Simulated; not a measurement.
# IrGa2Li, BLYP with spin-orbit coupling: a self-consistent calculation at fixed positions

Program: an electronic-structure code (development build), plane waves with its own PAW datasets. The cell is a known structure type with other elements put in, at an estimated volume. It was generated, and needn't be a real material.

## Input

Lengths are in Å, energies in eV and positions fractional. Keys for the starting density, mixing and convergence are left out.

```yaml
crystal:
  lattice:
    - [0.0, 3.03019, 3.03019]
    - [3.03019, 0.0, 3.03019]
    - [3.03019, 3.03019, 0.0]
  atoms:
    - { symbol: Ir, position: [0.0, 0.0, 0.0], spin: 1, spin_axis: [0.0, 0.70711, 0.70711] }
    - { symbol: Ga, position: [0.25, 0.25, 0.25] }
    - { symbol: Ga, position: [0.75, 0.75, 0.75] }
    - { symbol: Li, position: [0.5, 0.5, 0.5] }
kpoints:
  mp_grid: { grid: [5, 5, 5], shift: [0.0, 0.0, 0.0] }
magnetization:
  noncollinear: true
  spin_orbit: true
scf:
  occupations: { method: gaussian, width: 0.0415 }
hamiltonian:
  pseudopotentials: { kind: paw_fr }
  xc: blyp
basis:
  ecutwfc: 420
```

## Result

- Free energy: -19785.4904 eV per cell, -4946.3726 eV per atom (its zero depends on the PAW datasets)
- Energy extrapolated to zero smearing: -19785.4883 eV per cell
- Valence electrons: 46
- k-points at the start of the run: 27
- Spin: spinor wavefunctions, with every site's spin moment under 0.01 μB

Electrons near each atom are the smooth valence density's integral over a sphere (radii in Å: Ir 1.40, Ga 1.40, Li 1.40). The spheres may overlap, only waves up to 11 Å⁻¹ are summed, and the values aren't ionic charges.

| Atom | Electrons |
|---|---|
| Ir 1 | 16.23 |
| Ga 2 | 12.25 |
| Ga 3 | 12.25 |
| Li 4 | 3.14 |

Long-wave Fourier components of the smooth valence density, as the integral over the cell of the density times exp(-iG·r), in electrons:

| h k l | d, Å | Re | Im |
|---|---|---|---|
| 0 1 0 | 3.499 | 9.42 | 0.00 |
| 1 0 0 | 3.499 | 9.42 | 0.00 |
| 0 0 1 | 3.499 | 9.42 | 0.00 |
| 1 1 1 | 3.499 | 9.42 | 0.00 |
| 0 1 1 | 3.030 | -6.31 | 0.00 |
| 1 0 1 | 3.030 | -6.31 | 0.00 |
| 1 1 0 | 3.030 | -6.31 | 0.00 |
| 0 1 -1 | 2.143 | 22.5 | 0.00 |
| 1 0 -1 | 2.143 | 22.5 | 0.00 |
| 1 1 2 | 2.143 | 22.5 | 0.00 |
| 1 2 1 | 2.143 | 22.5 | 0.00 |
| 1 -1 0 | 2.143 | 22.5 | 0.00 |
| 2 1 1 | 2.143 | 22.5 | 0.00 |
| 0 2 1 | 1.827 | 3.28 | 0.00 |

This state isn't known to be the ground state.
